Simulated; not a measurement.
# OH2, a composed functional: a self-consistent calculation at fixed positions

Program: an electronic-structure code (development build), plane waves with its own PAW datasets. The system is an isolated atom, molecule or cluster in a periodic box.

## Input

Lengths are in Å, energies in eV and positions fractional. Keys for the starting density, mixing and convergence are left out.

```yaml
crystal:
  lattice:
    - [9.208239, 0.0, 0.0]
    - [0.0, 8.544357, 0.0]
    - [0.0, 0.0, 8.81048]
  atoms:
    - { symbol: O, position: [0.46231711, 0.535192509, 0.520946228] }
    - { symbol: H, position: [0.431296511, 0.464807491, 0.450767895] }
    - { symbol: H, position: [0.568703489, 0.50580028, 0.549232105] }
kpoints:
  mp_grid: { grid: [1, 1, 1], shift: [0.0, 0.0, 0.0] }
magnetization:
  spin_polarized: false
scf:
  occupations: { method: fermi_dirac, width: 0.0455 }
  lower_state_search: "off"
hamiltonian:
  pseudopotentials: { kind: paw }
  xc: { exchange: { rpw86: 0.54, rpbe: 0.46 }, correlation: pbe }
basis:
  ecutwfc: 420
```

## Result

- Free energy: -603.2926 eV per cell, -201.0975 eV per atom (its zero depends on the PAW datasets)
- Energy extrapolated to zero smearing: -603.2926 eV per cell
- Valence electrons: 8
- k-points at the start of the run: 1
- Spin: not polarised

Electrons near each atom are the smooth valence density's integral over a sphere (radii in Å: O 0.95, H 0.66). The spheres may overlap, only waves up to 11 Å⁻¹ are summed, and the values aren't ionic charges.

| Atom | Electrons |
|---|---|
| O 1 | 5.94 |
| H 2 | 1.22 |
| H 3 | 0.88 |

Long-wave Fourier components of the smooth valence density, as its integral over the cell times exp(-iG·r), in electrons:

| h k l | d, Å | Re | Im |
|---|---|---|---|
| 1 0 0 | 9.208 | -7.39 | -1.49 |
| 0 0 1 | 8.810 | -7.51 | 0.83 |
| 0 1 0 | 8.544 | -7.43 | 1.27 |
| 1 0 1 | 6.366 | 7.02 | 0.63 |
| 1 0 -1 | 6.366 | 6.87 | 2.17 |
| 1 1 0 | 6.263 | 7.12 | 0.19 |
| 1 -1 0 | 6.263 | 6.62 | 2.56 |
| 0 1 1 | 6.134 | 6.80 | -1.98 |
| 0 1 -1 | 6.134 | 7.18 | -0.42 |
| 1 1 1 | 5.105 | -6.60 | 0.60 |
| 1 1 -1 | 5.105 | -6.81 | -0.94 |
| 1 -1 1 | 5.105 | -6.47 | -1.75 |
| 1 -1 -1 | 5.105 | -5.99 | -3.10 |
| 2 0 0 | 4.604 | 5.82 | 2.56 |

This state isn't known to be the ground state.
